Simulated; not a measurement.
# HgO2, r2SCAN0: a self-consistent calculation at fixed positions

Program: an electronic-structure code (development build), plane waves with its own PAW datasets. The cell is a known structure type with other elements put in, then strained and with its atoms displaced. It was generated, and needn't be a real material.

## Input

Lengths are in Å, energies in eV and positions fractional. Keys for the starting density, mixing and convergence are left out.

```yaml
crystal:
  lattice:
    - [0.001209, 2.692687, 2.771354]
    - [2.631096, 0.047201, 2.725361]
    - [2.616629, 2.632228, 0.061668]
  atoms:
    - { symbol: Hg, position: [0.980172, 0.997895, 0.039351] }
    - { symbol: O, position: [0.212042, 0.254099, 0.279003] }
    - { symbol: O, position: [0.766051, 0.707584, 0.765745] }
kpoints:
  mp_grid: { grid: [4, 4, 4], shift: [0, 0, 0] }
magnetization:
  spin_polarized: false
scf:
  occupations: { method: fermi_dirac, width: 0.0906 }
hamiltonian:
  pseudopotentials: { kind: paw }
  xc: r2scan0
basis:
  ecutwfc: 500
```

## Result

The hybrid ran on the mesh above. Its free energy and density were then corrected to a 6×6×6 mesh, by adding the change that an r2SCAN run showed between the two meshes.

- Free energy: -14953.1227 eV per cell, -4984.3742 eV per atom (its zero depends on the PAW datasets)
- Valence electrons: 32
- k-points at the start of the run: 36
- Spin: not polarised

Electrons near each atom are the smooth valence density's integral over a sphere (radii in Å: Hg 1.40, O 0.95). The spheres may overlap, only waves up to 11 Å⁻¹ are summed, and the values aren't ionic charges.

| Atom | Electrons |
|---|---|
| Hg 1 | 18.51 |
| O 2 | 5.48 |
| O 3 | 5.49 |

Long-wave Fourier components of the smooth valence density, as the integral over the cell of the density times exp(-iG·r), in electrons:

| h k l | d, Å | Re | Im |
|---|---|---|---|
| 1 1 1 | 3.111 | 12.8 | -1.34 |
| 1 0 0 | 3.110 | 14.2 | 1.67 |
| 0 1 0 | 3.040 | 11.3 | 0.04 |
| 0 0 1 | 3.018 | 11.7 | -2.98 |
| 1 1 0 | 2.716 | 3.22 | 0.01 |
| 1 0 1 | 2.637 | 3.03 | -0.78 |
| 0 1 1 | 2.623 | 2.87 | -2.42 |
| 2 1 1 | 1.931 | 12.7 | 0.75 |
| 1 2 1 | 1.893 | 12.5 | 0.19 |
| 1 0 -1 | 1.881 | 11.7 | 3.66 |
| 1 -1 0 | 1.865 | 12.0 | 0.52 |
| 0 1 -1 | 1.855 | 11.9 | 3.19 |
| 1 1 2 | 1.855 | 11.7 | -2.92 |
| 2 2 1 | 1.648 | 5.49 | 0.09 |

This state isn't known to be the ground state.
